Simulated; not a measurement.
# Sc2S2, PBE: a self-consistent calculation at fixed positions

Program: an electronic-structure code (development build), plane waves with its own PAW datasets. The cell is strained, with displaced atoms. It was generated, and needn't be a real material.

## Input

Lengths are in Å, energies in eV and positions fractional. Keys for the starting density, mixing and convergence are left out.

```yaml
crystal:
  lattice:
    - [-2.584169, 5.176584, 2.578265]
    - [2.598047, -0.013329, 2.6188]
    - [2.589915, 2.593763, -0.005196]
  atoms:
    - { symbol: Sc, position: [0.266345, 0.775957, 0.482639] }
    - { symbol: Sc, position: [0.742915, 0.224771, 0.51657] }
    - { symbol: S, position: [0.000535, 0.001375, 0.025881] }
    - { symbol: S, position: [0.507909, 0.487341, 0.979885] }
kpoints:
  mp_grid: { grid: [3, 6, 6], shift: [0.5, 0.0, 0.5] }
magnetization:
  spin_polarized: false
scf:
  occupations: { method: gaussian, width: 0.035 }
  lower_state_search: "off"
hamiltonian:
  pseudopotentials: { kind: paw }
  xc: pbe
basis:
  ecutwfc: 420
```

## Result

- Free energy: -6083.1756 eV per cell, -1520.7939 eV per atom (its zero depends on the PAW datasets)
- Energy extrapolated to zero smearing: -6083.1750 eV per cell
- Valence electrons: 34
- k-points at the start of the run: 54
- Spin: not polarised

Electrons near each atom are the smooth valence density's integral over a sphere (radii in Å: Sc 1.40, S 1.32). The spheres may overlap, only waves up to 11 Å⁻¹ are summed, and the values aren't ionic charges.

| Atom | Electrons |
|---|---|
| Sc 1 | 9.70 |
| Sc 2 | 9.74 |
| S 3 | 5.52 |
| S 4 | 5.61 |

Long-wave Fourier components of the smooth valence density, as its integral over the cell times exp(-iG·r), in electrons:

| h k l | d, Å | Re | Im |
|---|---|---|---|
| 1 0 0 | 5.971 | -1.37 | 0.27 |
| 0 1 0 | 3.159 | 2.18 | -0.27 |
| 1 0 1 | 3.136 | -0.46 | -0.70 |
| 0 1 1 | 3.129 | -0.69 | -1.09 |
| 1 -1 0 | 3.017 | -7.34 | 0.00 |
| 0 0 1 | 3.004 | -7.34 | -0.13 |
| 1 1 1 | 2.996 | -7.32 | 0.32 |
| 2 0 0 | 2.986 | -7.20 | 0.45 |
| 1 1 0 | 2.611 | 14.9 | -0.31 |
| 2 0 1 | 2.594 | 15.0 | -0.90 |
| 1 -1 -1 | 2.591 | 14.9 | -0.49 |
| 2 -1 0 | 2.386 | -0.12 | 0.31 |
| 1 0 -1 | 2.383 | 1.84 | 0.50 |
| 2 1 1 | 2.379 | 2.02 | -0.60 |

This state isn't known to be the ground state.
